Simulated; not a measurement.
# Ni2P2Pr, PBE +U: a self-consistent calculation at fixed positions

Program: an electronic-structure code (development build), plane waves with its own PAW datasets. The cell is strained, with displaced atoms. It was generated, and needn't be a real material.

## Input

Lengths are in Å, energies in eV and positions fractional. Keys for the starting density, mixing and convergence are left out.

```yaml
crystal:
  lattice:
    - [-0.006038, 3.980253, -0.019441]
    - [3.838588, -0.006038, -0.088377]
    - [2.02242, 2.010458, -4.678315]
  atoms:
    - { symbol: Ni, position: [0.744468, 0.21744, 0.507483] }
    - { symbol: Ni, position: [0.235612, 0.790394, 0.476764] }
    - { symbol: P, position: [0.333223, 0.364291, 0.269624] }
    - { symbol: P, position: [0.661022, 0.657341, 0.743174] }
    - { symbol: Pr, position: [0.981019, 0.003186, 0.011016] }
kpoints:
  mp_grid: { grid: [5, 5, 4], shift: [0.5, 0.0, 0.5] }
magnetization:
  spin_polarized: true
scf:
  occupations: { method: fermi_dirac }
hamiltonian:
  pseudopotentials: { kind: paw }
  xc: pbe
  hubbard:
    projectors: all-electron-ortho-atomic
    sites:
      - { species: Ni, l: d, u_eff: 4.4 }
      - { species: Pr, l: f, u_eff: 3.37 }
basis:
  ecutwfc: 420
```

## Result

- Free energy: -20124.7204 eV per cell, -4024.9441 eV per atom (its zero depends on the PAW datasets)
- Energy extrapolated to zero smearing: -20124.6979 eV per cell
- Valence electrons: 59
- k-points at the start of the run: 50
- Spin: collinear
- Total spin moment of the cell: about 2.0 μB

Electrons near each atom are the smooth valence density's integral over a sphere (radii in Å: Ni 1.38, P 1.39, Pr 1.40). The spheres may overlap, only waves up to 11 Å⁻¹ are summed, and the values aren't ionic charges. The spin moments are the program's own, from other spheres that don't overlap.

| Atom | Electrons | Spin moment, μB |
|---|---|---|
| Ni 1 | 18.52 | -0.01 |
| Ni 2 | 18.54 | -0.01 |
| P 3 | 5.34 | -0.01 |
| P 4 | 5.31 | -0.01 |
| Pr 5 | 10.53 | 1.96 |

Long-wave Fourier components of the smooth valence density, as its integral over the cell times exp(-iG·r), in electrons:

| h k l | d, Å | Re | Im |
|---|---|---|---|
| 0 0 1 | 4.621 | -23.4 | -2.16 |
| 1 0 1 | 3.669 | -0.62 | 0.04 |
| 1 0 0 | 3.642 | 5.34 | 0.87 |
| 0 1 1 | 3.602 | -0.56 | -0.34 |
| 0 1 0 | 3.486 | 10.7 | -0.10 |
| 1 -1 0 | 2.767 | -17.6 | -1.29 |
| 1 1 1 | 2.757 | -18.4 | -2.41 |
| 0 1 2 | 2.458 | 6.29 | -0.78 |
| 1 0 2 | 2.448 | 10.6 | 0.72 |
| 1 0 -1 | 2.424 | 7.24 | 0.85 |
| 1 1 2 | 2.410 | 28.2 | 3.12 |
| 1 -1 -1 | 2.401 | 27.2 | 1.62 |
| 0 1 -1 | 2.350 | -2.64 | 0.70 |
| 1 -1 1 | 2.347 | 25.7 | 3.28 |

This state isn't known to be the ground state. An open f shell has many self-consistent states, and a run often ends in a higher one.
